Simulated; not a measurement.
# Mg4Th2, r2SCAN: a self-consistent calculation at fixed positions

Program: an electronic-structure code (development build), plane waves with its own PAW datasets. The cell is a crystal's, with a point defect. It was generated, and needn't be a real material.

## Input

Lengths are in Å, energies in eV and positions fractional. Keys for the starting density, mixing and convergence are left out.

```yaml
crystal:
  lattice:
    - [0.013881, 4.244613, 4.281273]
    - [4.239281, -0.001332, 4.296486]
    - [4.280469, 4.301014, -0.04252]
  atoms:
    - { symbol: Mg, position: [0.977295, 0.008669, 0.996579] }
    - { symbol: Th, position: [0.24684, 0.248217, 0.256841] }
    - { symbol: Mg, position: [0.633795, 0.619559, 0.620131] }
    - { symbol: Mg, position: [0.1515, 0.641941, 0.621459] }
    - { symbol: Mg, position: [0.613992, 0.651629, 0.140979] }
    - { symbol: Th, position: [0.598863, 0.13737, 0.654738] }
kpoints:
  mp_grid: { grid: [4, 4, 4], shift: [0.0, 0.0, 0.0] }
magnetization:
  spin_polarized: false
scf:
  occupations: { method: fermi_dirac }
  lower_state_search: "off"
hamiltonian:
  pseudopotentials: { kind: paw }
  xc: r2scan
basis:
  ecutwfc: 500
```

## Result

- Free energy: -34192.7333 eV per cell, -5698.7889 eV per atom (its zero depends on the PAW datasets)
- Energy extrapolated to zero smearing: -34192.6452 eV per cell
- Valence electrons: 64
- k-points at the start of the run: 36
- Spin: not polarised

Electrons near each atom are the smooth valence density's integral over a sphere (radii in Å: Mg 1.40, Th 1.40). The spheres may overlap, only waves up to 11 Å⁻¹ are summed, and the values aren't ionic charges.

| Atom | Electrons |
|---|---|
| Mg 1 | 8.79 |
| Th 2 | 8.49 |
| Mg 3 | 9.06 |
| Mg 4 | 9.09 |
| Mg 5 | 9.06 |
| Th 6 | 8.68 |

Long-wave Fourier components of the smooth valence density, as its integral over the cell times exp(-iG·r), in electrons:

| h k l | d, Å | Re | Im |
|---|---|---|---|
| 0 0 1 | 4.995 | -3.15 | 4.12 |
| 0 1 0 | 4.930 | -2.99 | 5.57 |
| 1 1 1 | 4.929 | -5.89 | 0.68 |
| 1 0 0 | 4.907 | -4.83 | 3.14 |
| 1 1 0 | 4.310 | 2.26 | -1.34 |
| 1 0 1 | 4.273 | 2.62 | 3.02 |
| 0 1 1 | 4.253 | 5.45 | -2.20 |
| 0 1 -1 | 3.055 | 14.3 | -1.13 |
| 1 0 -1 | 3.037 | 7.42 | 1.92 |
| 1 1 2 | 3.034 | 7.39 | -0.17 |
| 1 2 1 | 3.018 | 13.4 | -4.27 |
| 2 1 1 | 3.014 | 7.73 | 4.31 |
| 1 -1 0 | 2.995 | 14.0 | 1.99 |
| 1 1 -1 | 2.611 | 12.4 | -9.14 |

This state isn't known to be the ground state.
